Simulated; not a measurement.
# O6PdAu, PBEsol +U: a self-consistent calculation at fixed positions

Program: an electronic-structure code (development build), plane waves with its own PAW datasets. The cell is a known structure type with other elements put in, at an estimated volume. It was generated, and needn't be a real material.

## Input

Lengths are in Å, energies in eV and positions fractional. Keys for the starting density, mixing and convergence are left out.

```yaml
crystal:
  lattice:
    - [2.330549, 4.036623, 0.0]
    - [-2.330549, 4.036623, 0.0]
    - [0.0, -2.691082, 4.296995]
  atoms:
    - { symbol: O, position: [0.244, 0.624, 0.775] }
    - { symbol: O, position: [0.907, 0.244, 0.775] }
    - { symbol: O, position: [0.624, 0.907, 0.775] }
    - { symbol: O, position: [0.756, 0.376, 0.225] }
    - { symbol: O, position: [0.093, 0.756, 0.225] }
    - { symbol: O, position: [0.376, 0.093, 0.225] }
    - { symbol: Pd, position: [0.0, 0.0, 0.0], spin: 0.3 }
    - { symbol: Au, position: [0.5, 0.5, 0.5] }
kpoints:
  mp_grid: { grid: [5, 5, 4], shift: [0.0, 0.0, 0.5] }
magnetization:
  spin_polarized: true
scf:
  occupations: { method: fermi_dirac }
hamiltonian:
  pseudopotentials: { kind: paw }
  xc: pbesol
  hubbard:
    projectors: all-electron-ortho-atomic
    sites:
      - { species: Pd, l: d, u_eff: 1.86 }
      - { species: O, l: p, u_eff: 0.0 }
    v: [{ species: [Pd, O], l: [d, p], v: 1.01, r_cut: 2.088 }]
basis:
  ecutwfc: 420
```

## Result

- Free energy: -23257.6320 eV per cell, -2907.2040 eV per atom (its zero depends on the PAW datasets)
- Energy extrapolated to zero smearing: -23257.5717 eV per cell
- Valence electrons: 73
- k-points at the start of the run: 50
- Spin: collinear
- Total spin moment of the cell: about -2.3 μB

Electrons near each atom are the smooth valence density's integral over a sphere (radii in Å: O 0.95, Pd 1.40, Au 1.40). The spheres may overlap, only waves up to 11 Å⁻¹ are summed, and the values aren't ionic charges. The spin moments are the program's own, from other spheres that don't overlap.

| Atom | Electrons | Spin moment, μB |
|---|---|---|
| O 1 | 5.73 | -0.24 |
| O 2 | 5.73 | -0.24 |
| O 3 | 5.73 | -0.24 |
| O 4 | 5.73 | -0.24 |
| O 5 | 5.73 | -0.24 |
| O 6 | 5.73 | -0.24 |
| Pd 7 | 20.71 | -0.38 |
| Au 8 | 18.76 | -0.09 |

Long-wave Fourier components of the smooth valence density, as its integral over the cell times exp(-iG·r), in electrons:

| h k l | d, Å | Re | Im |
|---|---|---|---|
| 0 0 1 | 4.297 | 4.37 | 0.00 |
| 1 1 -1 | 3.852 | 1.20 | 0.00 |
| 0 1 0 | 3.852 | 1.21 | 0.00 |
| 1 0 0 | 3.852 | 1.20 | 0.00 |
| 0 1 -1 | 3.421 | 27.4 | 0.00 |
| 1 0 -1 | 3.421 | 27.4 | 0.00 |
| 1 1 0 | 3.421 | 27.4 | 0.00 |
| 1 1 -2 | 2.518 | 17.6 | 0.00 |
| 0 1 1 | 2.518 | 17.6 | 0.00 |
| 1 0 1 | 2.518 | 17.6 | 0.00 |
| 1 2 -1 | 2.330 | 7.33 | 0.00 |
| 1 -1 0 | 2.330 | 7.32 | 0.00 |
| 2 1 -1 | 2.330 | 7.33 | 0.00 |
| 0 1 -2 | 2.173 | -0.34 | 0.00 |

This state isn't known to be the ground state.
